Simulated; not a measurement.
# CaO2H2, PBEsol: a self-consistent calculation at fixed positions

Program: an electronic-structure code (development build), plane waves with its own PAW datasets. The cell matches entry 9000112 of the Crystallography Open Database, at 0.966 times its volume per atom.

## Input

Lengths are in Å, energies in eV and positions fractional. Keys for the starting density, mixing and convergence are left out.

```yaml
crystal:
  lattice:
    - [3.54424863, 0.0, 0.0]
    - [-1.77212431, 3.06940829, 0.0]
    - [0.0, 0.0, 4.81563042]
  atoms:
    - { symbol: Ca, position: [0.0, 0.0, 0.0] }
    - { symbol: O, position: [0.33333, 0.66667, 0.233] }
    - { symbol: O, position: [0.66667, 0.33333, 0.767] }
    - { symbol: H, position: [0.33333, 0.66667, 0.437] }
    - { symbol: H, position: [0.66667, 0.33333, 0.563] }
kpoints:
  mp_grid: { grid: [6, 6, 4], shift: [0.0, 0.0, 0.0] }
magnetization:
  spin_polarized: false
scf:
  occupations: { method: fermi_dirac, width: 0.0134 }
  lower_state_search: "off"
hamiltonian:
  pseudopotentials: { kind: paw }
  xc: pbesol
basis:
  ecutwfc: 420
```

## Result

- Free energy: -2951.2564 eV per cell, -590.2513 eV per atom (its zero depends on the PAW datasets)
- Energy extrapolated to zero smearing: -2951.2564 eV per cell
- Valence electrons: 24
- k-points at the start of the run: 24
- Spin: not polarised

Electrons near each atom are the smooth valence density's integral over a sphere (radii in Å: Ca 1.40, O 0.95, H 0.66). The spheres may overlap, only waves up to 11 Å⁻¹ are summed, and the values aren't ionic charges.

| Atom | Electrons |
|---|---|
| Ca 1 | 8.67 |
| O 2 | 5.83 |
| O 3 | 5.83 |
| H 4 | 1.01 |
| H 5 | 1.01 |

Long-wave Fourier components of the smooth valence density, as its integral over the cell times exp(-iG·r), in electrons:

| h k l | d, Å | Re | Im |
|---|---|---|---|
| 0 0 1 | 4.816 | 7.49 | 0.00 |
| 0 1 0 | 3.069 | 0.62 | 0.00 |
| 1 0 0 | 3.069 | 0.62 | 0.00 |
| 1 -1 0 | 3.069 | 0.62 | 0.00 |
| 0 1 1 | 2.588 | 12.3 | 0.00 |
| 0 1 -1 | 2.588 | -2.39 | 0.00 |
| 1 0 1 | 2.588 | -2.39 | 0.00 |
| 1 0 -1 | 2.588 | 12.3 | 0.00 |
| 1 -1 1 | 2.588 | 12.3 | 0.00 |
| 1 -1 -1 | 2.588 | -2.39 | 0.00 |
| 0 0 2 | 2.408 | -2.42 | 0.00 |
| 1 0 2 | 1.895 | 5.22 | 0.00 |
| 1 0 -2 | 1.895 | 6.51 | 0.00 |
| 0 1 2 | 1.895 | 6.51 | 0.00 |

This state isn't known to be the ground state.
